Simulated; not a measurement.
# CsH, PBE: a self-consistent calculation at fixed positions

Program: an electronic-structure code (development build), plane waves with its own PAW datasets. The cell is a known structure type with other elements put in, then strained and with its atoms displaced. It was generated, and needn't be a real material.

## Input

Lengths are in Å, energies in eV and positions fractional. Keys for the starting density, mixing and convergence are left out.

```yaml
crystal:
  lattice:
    - [0.027924, 3.029232, 2.996406]
    - [3.003608, -0.006316, 3.030645]
    - [2.981151, 3.041015, 0.016141]
  atoms:
    - { symbol: Cs, position: [0.01446, 0.999822, 0.003542] }
    - { symbol: H, position: [0.497244, 0.486265, 0.496163] }
kpoints:
  mp_grid: { grid: [5, 5, 5], shift: [0.0, 0.0, 0.0] }
magnetization:
  spin_polarized: false
scf:
  occupations: { method: methfessel_paxton, width: 0.1546 }
  lower_state_search: "off"
hamiltonian:
  pseudopotentials: { kind: paw }
  xc: pbe
basis:
  ecutwfc: 420
```

## Result

- Free energy: -5686.8609 eV per cell, -2843.4305 eV per atom (its zero depends on the PAW datasets)
- Energy extrapolated to zero smearing: -5686.8609 eV per cell
- Valence electrons: 10
- k-points at the start of the run: 63
- Spin: not polarised

Electrons near each atom are the smooth valence density's integral over a sphere (radii in Å: Cs 1.40, H 0.66). The spheres may overlap, only waves up to 11 Å⁻¹ are summed, and the values aren't ionic charges.

| Atom | Electrons |
|---|---|
| Cs 1 | 6.71 |
| H 2 | 0.62 |

Long-wave Fourier components of the smooth valence density, as its integral over the cell times exp(-iG·r), in electrons:

| h k l | d, Å | Re | Im |
|---|---|---|---|
| 0 1 0 | 3.497 | 2.95 | -0.07 |
| 1 1 1 | 3.487 | 2.91 | -0.55 |
| 0 0 1 | 3.461 | 2.89 | -0.11 |
| 1 0 0 | 3.444 | 2.85 | -0.36 |
| 1 0 1 | 3.038 | 3.97 | -0.32 |
| 1 1 0 | 3.005 | 3.90 | -0.18 |
| 0 1 1 | 2.978 | 3.84 | 0.03 |
| 0 1 -1 | 2.143 | 1.47 | 0.05 |
| 1 2 1 | 2.133 | 1.43 | 0.01 |
| 2 1 1 | 2.130 | 1.41 | -0.11 |
| 1 1 2 | 2.129 | 1.41 | -0.05 |
| 1 -1 0 | 2.125 | 1.41 | -0.12 |
| 1 0 -1 | 2.098 | 1.33 | -0.06 |
| 1 -1 1 | 1.832 | -0.14 | -0.02 |

This state isn't known to be the ground state.
